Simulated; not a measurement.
# CdCo2FeN, r2SCAN: a self-consistent calculation at fixed positions

Program: an electronic-structure code (development build), plane waves with its own PAW datasets. The cell is a crystal's, with a point defect. It was generated, and needn't be a real material.

## Input

Lengths are in Å, energies in eV and positions fractional. Keys for the starting density, mixing and convergence are left out.

```yaml
crystal:
  lattice:
    - [3.698598, -0.046779, -0.007042]
    - [-0.046779, 3.839245, 0.021351]
    - [-0.007042, 0.021351, 3.710653]
  atoms:
    - { symbol: Cd, position: [0.992472, 0.997698, 0.053118] }
    - { symbol: Co, position: [0.012983, 0.562089, 0.484148] }
    - { symbol: Fe, position: [0.481941, 0.983438, 0.508471] }
    - { symbol: Co, position: [0.519697, 0.509511, 0.993389] }
    - { symbol: "N", position: [0.537977, 0.475536, 0.432903] }
kpoints:
  mp_grid: { grid: [5, 5, 5], shift: [0.0, 0.0, 0.0] }
magnetization:
  spin_polarized: false
scf:
  occupations: { method: fermi_dirac }
  lower_state_search: "off"
hamiltonian:
  pseudopotentials: { kind: paw }
  xc: r2scan
basis:
  ecutwfc: 500
```

## Result

- Free energy: -23399.2230 eV per cell, -4679.8446 eV per atom (its zero depends on the PAW datasets)
- Energy extrapolated to zero smearing: -23399.1277 eV per cell
- Valence electrons: 75
- k-points at the start of the run: 63
- Spin: not polarised

Electrons near each atom are the smooth valence density's integral over a sphere (radii in Å: Cd 1.40, Co 1.39, Fe 1.40, N 1.02). The spheres may overlap, only waves up to 11 Å⁻¹ are summed, and the values aren't ionic charges.

| Atom | Electrons |
|---|---|
| Cd 1 | 19.31 |
| Co 2 | 17.69 |
| Fe 3 | 16.43 |
| Co 4 | 17.85 |
| N 5 | 5.39 |

Long-wave Fourier components of the smooth valence density, as its integral over the cell times exp(-iG·r), in electrons:

| h k l | d, Å | Re | Im |
|---|---|---|---|
| 0 1 0 | 3.838 | -2.40 | 7.19 |
| 0 0 1 | 3.711 | -1.69 | -6.68 |
| 1 0 0 | 3.698 | -1.00 | 0.75 |
| 1 -1 0 | 2.697 | 4.96 | -5.29 |
| 0 1 1 | 2.683 | 3.03 | -5.96 |
| 0 1 -1 | 2.653 | 2.52 | -2.65 |
| 1 1 0 | 2.631 | 5.83 | 1.43 |
| 1 0 -1 | 2.624 | 0.86 | 8.48 |
| 1 0 1 | 2.615 | 1.61 | -1.49 |
| 1 -1 -1 | 2.192 | 37.5 | 7.11 |
| 1 -1 1 | 2.171 | 36.1 | 0.37 |
| 1 1 1 | 2.151 | 35.9 | -7.18 |
| 1 1 -1 | 2.141 | 34.2 | -0.36 |
| 0 2 0 | 1.919 | 34.2 | -5.02 |

This state isn't known to be the ground state.
